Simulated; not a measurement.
# Nb2Sn2S2, r2SCAN: a self-consistent calculation at fixed positions

Program: an electronic-structure code (development build), plane waves with its own PAW datasets. The cell is a known structure type with other elements put in, at an estimated volume. It was generated, and needn't be a real material.

## Input

Lengths are in Å, energies in eV and positions fractional. Keys for the starting density, mixing and convergence are left out.

```yaml
crystal:
  lattice:
    - [0.0, 0.0, 4.95178291]
    - [3.55591657, 0.0, 0.0]
    - [1.77795778, 6.33224251, -2.47589146]
  atoms:
    - { symbol: Nb, position: [0.6188, 0.8812, 0.2376] }
    - { symbol: Nb, position: [0.3812, 0.1188, 0.7624] }
    - { symbol: Sn, position: [0.221, 0.5, 0.0] }
    - { symbol: Sn, position: [0.779, 0.5, 0.0] }
    - { symbol: S, position: [0.211, 0.789, 0.422] }
    - { symbol: S, position: [0.789, 0.211, 0.578] }
kpoints:
  mp_grid: { grid: [4, 5, 3], shift: [0.5, 0.0, 0.0] }
magnetization:
  spin_polarized: false
scf:
  occupations: { method: fermi_dirac }
  lower_state_search: "off"
hamiltonian:
  pseudopotentials: { kind: paw }
  xc: r2scan
basis:
  ecutwfc: 500
```

## Result

- Free energy: -23015.0519 eV per cell, -3835.8420 eV per atom (its zero depends on the PAW datasets)
- Energy extrapolated to zero smearing: -23015.0182 eV per cell
- Valence electrons: 66
- k-points at the start of the run: 30
- Spin: not polarised

Electrons near each atom are the smooth valence density's integral over a sphere (radii in Å: Nb 1.40, Sn 1.40, S 1.32). The spheres may overlap, only waves up to 11 Å⁻¹ are summed, and the values aren't ionic charges.

| Atom | Electrons |
|---|---|
| Nb 1 | 11.37 |
| Nb 2 | 11.37 |
| Sn 3 | 13.07 |
| Sn 4 | 13.07 |
| S 5 | 5.28 |
| S 6 | 5.28 |

Long-wave Fourier components of the smooth valence density, as its integral over the cell times exp(-iG·r), in electrons:

| h k l | d, Å | Re | Im |
|---|---|---|---|
| 0 0 1 | 6.332 | 17.2 | 0.00 |
| 1 0 0 | 4.612 | -8.17 | 0.00 |
| 1 0 -1 | 4.612 | -8.17 | 0.00 |
| 0 1 1 | 3.424 | -5.37 | 0.00 |
| 0 1 0 | 3.424 | -5.36 | 0.00 |
| 1 0 -2 | 3.212 | 8.04 | 0.00 |
| 1 0 1 | 3.212 | 8.04 | 0.00 |
| 0 0 2 | 3.166 | 6.25 | 0.00 |
| 1 1 0 | 2.888 | -10.9 | 0.00 |
| 1 -1 -1 | 2.888 | -10.9 | 0.00 |
| 0 1 2 | 2.720 | -25.1 | 0.00 |
| 0 1 -1 | 2.720 | -25.1 | 0.00 |
| 1 1 1 | 2.628 | -7.13 | 0.00 |
| 1 1 -1 | 2.628 | -7.13 | 0.00 |

This state isn't known to be the ground state.
